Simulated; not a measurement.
# Ag2As4Ce2, PBE: a self-consistent calculation at fixed positions

Program: an electronic-structure code (development build), plane waves with its own PAW datasets. The cell is strained, with displaced atoms. It was generated, and needn't be a real material.

## Input

Lengths are in Å, energies in eV and positions fractional. Keys for the starting density, mixing and convergence are left out.

```yaml
crystal:
  lattice:
    - [4.050608, -0.11516, 0.042076]
    - [-0.11516, 4.123612, -0.082593]
    - [0.108615, -0.213206, 10.474479]
  atoms:
    - { symbol: Ag, position: [0.78974, 0.290858, 0.027207] }
    - { symbol: Ag, position: [0.223698, 0.75545, 0.019475] }
    - { symbol: As, position: [0.287755, 0.246131, 0.185472] }
    - { symbol: As, position: [0.774906, 0.7476, 0.829417] }
    - { symbol: Ce, position: [0.21108, 0.237995, 0.735313] }
    - { symbol: Ce, position: [0.690621, 0.686201, 0.289199] }
    - { symbol: As, position: [0.743914, 0.242621, 0.514633] }
    - { symbol: As, position: [0.259698, 0.756685, 0.491729] }
kpoints:
  mp_grid: { grid: [5, 5, 2], shift: [0.0, 0.5, 0.0] }
magnetization:
  spin_polarized: false
scf:
  occupations: { method: methfessel_paxton, width: 0.02 }
  lower_state_search: "off"
hamiltonian:
  pseudopotentials: { kind: paw }
  xc: pbe
basis:
  ecutwfc: 420
```

## Result

- Free energy: -47761.6094 eV per cell, -5970.2012 eV per atom (its zero depends on the PAW datasets)
- Energy extrapolated to zero smearing: -47761.6094 eV per cell
- Valence electrons: 122
- k-points at the start of the run: 26
- Spin: not polarised

Electrons near each atom are the smooth valence density's integral over a sphere (radii in Å: Ag 1.40, As 1.40, Ce 1.40). The spheres may overlap, only waves up to 11 Å⁻¹ are summed, and the values aren't ionic charges.

| Atom | Electrons |
|---|---|
| Ag 1 | 18.20 |
| Ag 2 | 18.17 |
| As 3 | 14.29 |
| As 4 | 14.11 |
| Ce 5 | 9.33 |
| Ce 6 | 9.45 |
| As 7 | 13.97 |
| As 8 | 14.01 |

Long-wave Fourier components of the smooth valence density, as its integral over the cell times exp(-iG·r), in electrons:

| h k l | d, Å | Re | Im |
|---|---|---|---|
| 0 0 1 | 10.467 | 16.3 | -5.07 |
| 0 0 2 | 5.233 | 25.2 | -6.53 |
| 0 1 0 | 4.116 | -4.40 | 0.00 |
| 1 0 0 | 4.045 | 3.21 | -0.29 |
| 0 1 -1 | 3.883 | 4.03 | -2.54 |
| 1 0 1 | 3.798 | -2.17 | 6.86 |
| 0 1 1 | 3.780 | -11.3 | 3.77 |
| 1 0 -1 | 3.749 | 16.8 | -7.12 |
| 0 0 3 | 3.489 | -12.2 | -8.84 |
| 0 1 -2 | 3.299 | 23.7 | 3.76 |
| 1 0 2 | 3.231 | -9.79 | 1.85 |
| 0 1 2 | 3.175 | -24.0 | 2.95 |
| 1 0 -2 | 3.171 | 20.4 | 0.94 |
| 1 -1 0 | 2.969 | -16.4 | -5.98 |

This state isn't known to be the ground state.
